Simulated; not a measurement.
# Mn3RbN, PBEsol: a self-consistent calculation at fixed positions

Program: an electronic-structure code (development build), plane waves with its own PAW datasets. The cell is a known structure type with other elements put in, at an estimated volume. It was generated, and needn't be a real material.

## Input

Lengths are in Å, energies in eV and positions fractional. Keys for the starting density, mixing and convergence are left out.

```yaml
crystal:
  lattice:
    - [4.39994, 0.0, 0.0]
    - [0.0, 4.39994, 0.0]
    - [0.0, 0.0, 4.39994]
  atoms:
    - { symbol: Mn, position: [0.0, 0.5, 0.5] }
    - { symbol: Mn, position: [0.5, 0.0, 0.5] }
    - { symbol: Mn, position: [0.5, 0.5, 0.0] }
    - { symbol: Rb, position: [0.0, 0.0, 0.0] }
    - { symbol: "N", position: [0.5, 0.5, 0.5] }
kpoints:
  mp_grid: { grid: [4, 4, 4], shift: [0.0, 0.0, 0.0] }
magnetization:
  spin_polarized: false
scf:
  occupations: { method: fermi_dirac }
  lower_state_search: "off"
hamiltonian:
  pseudopotentials: { kind: paw }
  xc: pbesol
basis:
  ecutwfc: 420
```

## Result

- Free energy: -15193.6578 eV per cell, -3038.7316 eV per atom (its zero depends on the PAW datasets)
- Energy extrapolated to zero smearing: -15193.3942 eV per cell
- Valence electrons: 59
- k-points at the start of the run: 10
- Spin: not polarised

Electrons near each atom are the smooth valence density's integral over a sphere (radii in Å: Mn 1.40, Rb 1.40, N 1.02). The spheres may overlap, only waves up to 11 Å⁻¹ are summed, and the values aren't ionic charges.

| Atom | Electrons |
|---|---|
| Mn 1 | 14.18 |
| Mn 2 | 14.18 |
| Mn 3 | 14.18 |
| Rb 4 | 7.65 |
| N 5 | 4.66 |

Long-wave Fourier components of the smooth valence density, as its integral over the cell times exp(-iG·r), in electrons:

| h k l | d, Å | Re | Im |
|---|---|---|---|
| 0 0 1 | 4.400 | -10.5 | 0.00 |
| 0 1 0 | 4.400 | -10.5 | 0.00 |
| 1 0 0 | 4.400 | -10.5 | 0.00 |
| 0 1 1 | 3.111 | -2.89 | 0.00 |
| 0 1 -1 | 3.111 | -2.89 | 0.00 |
| 1 0 1 | 3.111 | -2.89 | 0.00 |
| 1 0 -1 | 3.111 | -2.89 | 0.00 |
| 1 1 0 | 3.111 | -2.89 | 0.00 |
| 1 -1 0 | 3.111 | -2.89 | 0.00 |
| 1 1 1 | 2.540 | 28.1 | 0.00 |
| 1 1 -1 | 2.540 | 28.1 | 0.00 |
| 1 -1 1 | 2.540 | 28.1 | 0.00 |
| 1 -1 -1 | 2.540 | 28.1 | 0.00 |
| 0 0 2 | 2.200 | 29.4 | 0.00 |

This state isn't known to be the ground state.
